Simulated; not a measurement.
# Ru2F6Sb, PBE: a self-consistent calculation at fixed positions

Program: an electronic-structure code (development build), plane waves with its own PAW datasets. The cell is a crystal's, with a point defect. It was generated, and needn't be a real material.

## Input

Lengths are in Å, energies in eV and positions fractional. Keys for the starting density, mixing and convergence are left out.

```yaml
crystal:
  lattice:
    - [-0.018057, -3.015419, 4.447643]
    - [2.539434, -1.763831, -4.47134]
    - [3.401179, 1.744065, 4.434094]
  atoms:
    - { symbol: Ru, position: [0.034016, 0.038554, 0.01986] }
    - { symbol: Ru, position: [0.531555, 0.524059, 0.529334] }
    - { symbol: F, position: [0.426891, 0.894925, 0.708694] }
    - { symbol: F, position: [0.102021, 0.231761, 0.698968] }
    - { symbol: F, position: [0.7633, 0.560072, 0.744058] }
    - { symbol: F, position: [0.631301, 0.13829, 0.23891] }
    - { symbol: F, position: [0.922894, 0.731937, 0.238709] }
    - { symbol: F, position: [0.21251, 0.382506, 0.285123] }
    - { symbol: Sb, position: [0.17265, 0.752264, 0.376552] }
kpoints:
  mp_grid: { grid: [4, 4, 4], shift: [0.0, 0.0, 0.0] }
magnetization:
  spin_polarized: false
scf:
  occupations: { method: fermi_dirac }
  lower_state_search: "off"
hamiltonian:
  pseudopotentials: { kind: paw }
  xc: pbe
total_charge: 2
basis:
  ecutwfc: 420
```

## Result

- Free energy: -23100.0664 eV per cell, -2566.6740 eV per atom (its zero depends on the PAW datasets)
- Energy extrapolated to zero smearing: -23099.9375 eV per cell
- Valence electrons: 87
- k-points at the start of the run: 36
- Spin: not polarised

Electrons near each atom are the smooth valence density's integral over a sphere (radii in Å: Ru 1.40, F 0.96, Sb 1.40). The spheres may overlap, only waves up to 11 Å⁻¹ are summed, and the values aren't ionic charges.

| Atom | Electrons |
|---|---|
| Ru 1 | 14.53 |
| Ru 2 | 14.74 |
| F 3 | 6.60 |
| F 4 | 6.57 |
| F 5 | 6.58 |
| F 6 | 6.62 |
| F 7 | 6.79 |
| F 8 | 6.77 |
| Sb 9 | 13.31 |

Long-wave Fourier components of the smooth valence density, as its integral over the cell times exp(-iG·r), in electrons:

| h k l | d, Å | Re | Im |
|---|---|---|---|
| 0 0 1 | 4.989 | -12.6 | -7.52 |
| 0 1 0 | 4.512 | -1.42 | 7.06 |
| 1 -1 1 | 4.452 | 2.44 | 10.0 |
| 1 0 0 | 4.436 | 7.73 | -8.66 |
| 1 -1 0 | 3.989 | 12.8 | -6.07 |
| 1 0 1 | 3.961 | 12.7 | -4.19 |
| 0 1 -1 | 3.953 | 18.1 | -7.30 |
| 0 1 1 | 2.954 | 21.1 | -10.5 |
| 1 0 -1 | 2.908 | 19.2 | 12.6 |
| 1 -1 2 | 2.906 | 22.2 | -9.63 |
| 1 -2 1 | 2.718 | 9.22 | -0.79 |
| 1 1 0 | 2.701 | 9.51 | -4.58 |
| 2 -1 1 | 2.687 | 8.92 | -3.37 |
| 1 -1 -1 | 2.535 | 6.99 | -5.12 |

This state isn't known to be the ground state.
